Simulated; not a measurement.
# SnAs, HSE06: a self-consistent calculation at fixed positions

Program: an electronic-structure code (development build), plane waves with its own PAW datasets. The cell is a known structure type with other elements put in, then strained and with its atoms displaced. It was generated, and needn't be a real material.

## Input

Lengths are in Å, energies in eV and positions fractional. Keys for the starting density, mixing and convergence are left out.

```yaml
crystal:
  lattice:
    - [-0.089127, 2.951495, 3.093753]
    - [2.963837, 0.039338, 2.965288]
    - [3.033566, 2.892759, -0.030391]
  atoms:
    - { symbol: Sn, position: [0.986042, 0.980009, 0.993065] }
    - { symbol: As, position: [0.244858, 0.223932, 0.24024] }
kpoints:
  mp_grid: { grid: [3, 3, 3], shift: [0, 0, 0] }
magnetization:
  spin_polarized: false
scf:
  occupations: { method: fermi_dirac }
hamiltonian:
  pseudopotentials: { kind: paw }
  xc: hse06
basis:
  ecutwfc: 420
```

## Result

The hybrid ran on the mesh above. Its free energy and density were then corrected to a 5×5×5 mesh, by adding the change that a PBE run showed between the two meshes.

- Free energy: -10884.9930 eV per cell, -5442.4965 eV per atom (its zero depends on the PAW datasets)
- Valence electrons: 29
- k-points at the start of the run: 14
- Spin: not polarised

Electrons near each atom are the smooth valence density's integral over a sphere (radii in Å: Sn 1.40, As 1.40). The spheres may overlap, only waves up to 11 Å⁻¹ are summed, and the values aren't ionic charges.

| Atom | Electrons |
|---|---|
| Sn 1 | 12.37 |
| As 2 | 14.23 |

Long-wave Fourier components of the smooth valence density, as its integral over the cell times exp(-iG·r), in electrons:

| h k l | d, Å | Re | Im |
|---|---|---|---|
| 1 0 0 | 3.562 | 9.57 | -10.3 |
| 0 0 1 | 3.468 | 9.74 | -10.5 |
| 1 1 1 | 3.429 | 5.96 | 12.9 |
| 0 1 0 | 3.368 | 10.6 | -9.59 |
| 1 1 0 | 3.040 | -1.91 | -0.24 |
| 0 1 1 | 3.040 | -1.77 | -0.88 |
| 1 0 1 | 2.901 | -1.96 | 0.13 |
| 1 0 -1 | 2.208 | 13.9 | 0.04 |
| 2 1 1 | 2.134 | 12.7 | 4.10 |
| 1 -1 0 | 2.104 | 13.0 | -1.20 |
| 1 2 1 | 2.096 | 12.0 | 5.13 |
| 1 1 2 | 2.093 | 12.4 | 3.99 |
| 0 1 -1 | 2.065 | 12.7 | 1.21 |
| 2 1 0 | 1.870 | 3.03 | 7.85 |

This state isn't known to be the ground state.
